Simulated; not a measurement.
# Ru2PrGe2SnHPt, a composed functional: a self-consistent calculation at fixed positions

Program: an electronic-structure code (development build), plane waves with its own PAW datasets. The cell is a stack of two films. It was generated, and needn't be a real material.

## Input

Lengths are in Å, energies in eV and positions fractional. Keys for the starting density, mixing and convergence are left out.

```yaml
crystal:
  lattice:
    - [4.35084, -0.004867, -0.063297]
    - [-0.004867, 4.150839, 0.025943]
    - [-0.130699, 0.053567, 8.905794]
  atoms:
    - { symbol: Ru, position: [0.575177, 0.589586, 0.506797], spin: 2.0 }
    - { symbol: Ru, position: [0.995969, 0.128302, 0.494308], spin: 2.0 }
    - { symbol: Pr, position: [0.555567, 0.061266, 0.242049], spin: 2.0 }
    - { symbol: Ge, position: [0.020974, 0.629139, 0.40972], spin: 0.0 }
    - { symbol: Ge, position: [0.938841, 0.628679, 0.06367], spin: 0.0 }
    - { symbol: Sn, position: [0.561839, 0.57226, 0.853002], spin: 0.0 }
    - { symbol: H, position: [0.050296, 0.067569, 0.866065], spin: 0.0 }
    - { symbol: Pt, position: [0.536354, 0.169377, 0.666797], spin: 0.0 }
kpoints:
  mp_grid: { grid: [4, 4, 2], shift: [0.5, 0.5, 0.0] }
magnetization:
  spin_polarized: true
scf:
  occupations: { method: fermi_dirac, width: 0.0148 }
hamiltonian:
  pseudopotentials: { kind: paw }
  xc: { exchange: rpw86, correlation: lda }
basis:
  ecutwfc: 420
```

## Result

- Free energy: -46560.5912 eV per cell, -5820.0739 eV per atom (its zero depends on the PAW datasets)
- Energy extrapolated to zero smearing: -46560.5886 eV per cell
- Valence electrons: 106
- k-points at the start of the run: 16
- Spin: collinear
- Total spin moment of the cell: about 2.2 μB

Electrons near each atom are the smooth valence density's integral over a sphere (radii in Å: Ru 1.40, Pr 1.40, Ge 1.40, Sn 1.40, H 0.66, Pt 1.40). The spheres may overlap, only waves up to 11 Å⁻¹ are summed, and the values aren't ionic charges. The spin moments are the program's own, from other spheres that don't overlap.

| Atom | Electrons | Spin moment, μB |
|---|---|---|
| Ru 1 | 15.73 | -0.01 |
| Ru 2 | 15.59 | -0.04 |
| Pr 3 | 10.50 | 2.12 |
| Ge 4 | 14.10 | 0.00 |
| Ge 5 | 12.96 | 0.01 |
| Sn 6 | 12.43 | 0.00 |
| H 7 | 0.53 | 0.01 |
| Pt 8 | 17.39 | 0.00 |

Long-wave Fourier components of the smooth valence density, as its integral over the cell times exp(-iG·r), in electrons:

| h k l | d, Å | Re | Im |
|---|---|---|---|
| 0 0 1 | 8.902 | -28.4 | 1.95 |
| 0 0 2 | 4.451 | 19.5 | 0.17 |
| 1 0 0 | 4.349 | -6.83 | 18.6 |
| 0 1 0 | 4.151 | -11.7 | 3.24 |
| 1 0 -1 | 3.954 | 2.12 | 21.6 |
| 1 0 1 | 3.864 | -1.97 | -21.3 |
| 0 1 1 | 3.780 | 4.32 | 9.16 |
| 0 1 -1 | 3.744 | -17.1 | 12.1 |
| 1 0 -2 | 3.157 | 21.3 | -4.36 |
| 1 0 2 | 3.066 | 28.2 | 9.58 |
| 0 1 2 | 3.054 | -27.3 | 0.55 |
| 0 1 -2 | 3.017 | -3.12 | 23.6 |
| 1 -1 0 | 3.006 | 1.11 | -14.7 |
| 1 1 0 | 3.000 | -3.85 | 4.32 |

This state isn't known to be the ground state. An open f shell has many self-consistent states, and a run often ends in a higher one.
